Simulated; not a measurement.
# Cu2TiSi2, PBEsol +U with spin-orbit coupling: a self-consistent calculation at fixed positions

Program: an electronic-structure code (development build), plane waves with its own PAW datasets. The cell is a known structure type with other elements put in, at an estimated volume. It was generated, and needn't be a real material.

## Input

Lengths are in Å, energies in eV and positions fractional. Keys for the starting density, mixing and convergence are left out.

```yaml
crystal:
  lattice:
    - [3.23441717, 0.0, 0.0]
    - [1.61720858, -6.08458717, 0.0]
    - [0.0, 0.0, -3.2676716]
  atoms:
    - { symbol: Cu, position: [0.14686, 0.70628, 0.0], spin: 1, spin_axis: [0.0, 0.0, -1.0] }
    - { symbol: Cu, position: [0.85314, 0.29372, 0.0], spin: 1, spin_axis: [0.0, 0.0, -1.0] }
    - { symbol: Ti, position: [0.5, 0.0, 0.5], spin: 1, spin_axis: [0.0, 0.0, -1.0] }
    - { symbol: Si, position: [0.29401, 0.41198, 0.5] }
    - { symbol: Si, position: [0.70599, 0.58802, 0.5] }
kpoints:
  mp_grid: { grid: [6, 3, 6], shift: [0.0, 0.5, 0.0] }
magnetization:
  noncollinear: true
  spin_orbit: true
scf:
  occupations: { method: fermi_dirac, width: 0.0718 }
hamiltonian:
  pseudopotentials: { kind: paw_fr }
  xc: pbesol
  hubbard:
    projectors: all-electron-ortho-atomic
    sites: [{ species: Ti, l: d, u_eff: 2.17 }]
basis:
  ecutwfc: 420
```

## Result

- Free energy: -16889.4727 eV per cell, -3377.8945 eV per atom (its zero depends on the PAW datasets)
- Energy extrapolated to zero smearing: -16889.4555 eV per cell
- Valence electrons: 58
- k-points at the start of the run: 40
- Spin: spinor wavefunctions
- Total spin moment of the cell: about (0.0, 0.0, -0.9) μB

Electrons near each atom are the smooth valence density's integral over a sphere (radii in Å: Cu 1.40, Ti 1.40, Si 1.40). The spheres may overlap, only waves up to 11 Å⁻¹ are summed, and the values aren't ionic charges. The spin moments are the program's own, under a smooth weight round each atom that overlaps its neighbours', so an atom can show some of a neighbour's spin and they needn't add up to the total.

| Atom | Electrons | Spin moment (x, y, z), μB |
|---|---|---|
| Cu 1 | 19.04 | 0.00, 0.00, -0.01 |
| Cu 2 | 19.04 | 0.00, 0.00, -0.01 |
| Ti 3 | 10.77 | 0.00, 0.00, -0.68 |
| Si 4 | 4.73 | 0.00, 0.00, 0.01 |
| Si 5 | 4.73 | 0.00, 0.00, 0.01 |

Eigenvalues of the Hubbard occupation matrices (spin and orbital together):

- Ti 3 3d: 0.03 0.18 0.18 0.19 0.20 0.27 0.29 0.39 0.55 0.66

Long-wave Fourier components of the smooth valence density, as its integral over the cell times exp(-iG·r), in electrons:

| h k l | d, Å | Re | Im |
|---|---|---|---|
| 0 1 0 | 6.085 | -4.24 | 0.00 |
| 0 0 1 | 3.268 | 19.6 | 0.00 |
| 1 0 0 | 3.126 | 9.71 | 0.00 |
| 1 1 0 | 3.126 | 9.71 | 0.00 |
| 0 2 0 | 3.042 | -16.6 | 0.00 |
| 0 1 1 | 2.879 | -12.9 | 0.00 |
| 0 1 -1 | 2.879 | -12.9 | 0.00 |
| 1 2 0 | 2.529 | -30.1 | 0.00 |
| 1 -1 0 | 2.529 | -30.1 | 0.00 |
| 1 0 1 | 2.259 | 20.7 | 0.00 |
| 1 0 -1 | 2.259 | 20.7 | 0.00 |
| 1 1 1 | 2.259 | 20.7 | 0.00 |
| 1 1 -1 | 2.259 | 20.7 | 0.00 |
| 0 2 1 | 2.227 | -26.7 | 0.00 |

This state isn't known to be the ground state.
